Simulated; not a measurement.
# Ti2Ni2, a composed functional: a self-consistent calculation at fixed positions

Program: an electronic-structure code (development build), plane waves with its own PAW datasets. The cell matches entry 9016342 of the Crystallography Open Database, at 1.024 times its volume per atom.

## Input

Lengths are in Å, energies in eV and positions fractional. Keys for the starting density, mixing and convergence are left out.

```yaml
crystal:
  lattice:
    - [2.91215117, 0.0, 0.0]
    - [-0.50257638, 4.13551873, 0.0]
    - [0.0, 0.0, 4.66857321]
  atoms:
    - { symbol: Ti, position: [0.564, 0.2942, 0.25], spin: 1.0 }
    - { symbol: Ti, position: [0.436, 0.7058, 0.75], spin: 1.0 }
    - { symbol: Ni, position: [0.9669, 0.8229, 0.75], spin: 2.0 }
    - { symbol: Ni, position: [0.0331, 0.1771, 0.25], spin: 2.0 }
kpoints:
  mp_grid: { grid: [6, 4, 4], shift: [0, 0, 0] }
magnetization:
  spin_polarized: true
scf:
  occupations: { method: fermi_dirac }
hamiltonian:
  pseudopotentials: { kind: paw }
  xc:
    exchange: pbe
    correlation: pbe
    exx: { coeff: 0.234, omega: 0.252 }
basis:
  ecutwfc: 420
```

## Result

- Free energy: -16648.3328 eV per cell, -4162.0832 eV per atom (its zero depends on the PAW datasets)
- Energy extrapolated to zero smearing: -16648.2994 eV per cell
- Valence electrons: 60
- k-points at the start of the run: 42
- Spin: collinear
- Total spin moment of the cell: about 1.4 μB

Electrons near each atom are the smooth valence density's integral over a sphere (radii in Å: Ti 1.40, Ni 1.38). The spheres may overlap, only waves up to 11 Å⁻¹ are summed, and the values aren't ionic charges. The spin moments are the program's own, from other spheres that don't overlap.

| Atom | Electrons | Spin moment, μB |
|---|---|---|
| Ti 1 | 19.35 | 0.27 |
| Ti 2 | 19.35 | 0.27 |
| Ni 3 | 22.92 | 0.01 |
| Ni 4 | 22.92 | 0.01 |

Long-wave Fourier components of the smooth valence density, as its integral over the cell times exp(-iG·r), in electrons:

| h k l | d, Å | Re | Im |
|---|---|---|---|
| 0 1 0 | 4.136 | 8.64 | 0.00 |
| 0 1 1 | 3.096 | -39.4 | 0.00 |
| 0 1 -1 | 3.096 | 39.4 | 0.00 |
| 1 0 0 | 2.891 | 13.2 | 0.00 |
| 1 -1 0 | 2.516 | 13.8 | 0.00 |
| 1 0 1 | 2.458 | -0.23 | 0.00 |
| 1 0 -1 | 2.458 | 0.23 | 0.00 |
| 0 0 2 | 2.334 | -35.5 | 0.00 |
| 1 1 0 | 2.246 | 12.7 | 0.00 |
| 1 -1 1 | 2.215 | 7.01 | 0.00 |
| 1 -1 -1 | 2.215 | -7.01 | 0.00 |
| 0 2 0 | 2.068 | -22.4 | 0.00 |
| 0 1 2 | 2.033 | -6.65 | 0.00 |
| 0 1 -2 | 2.033 | -6.65 | 0.00 |

This state isn't known to be the ground state.
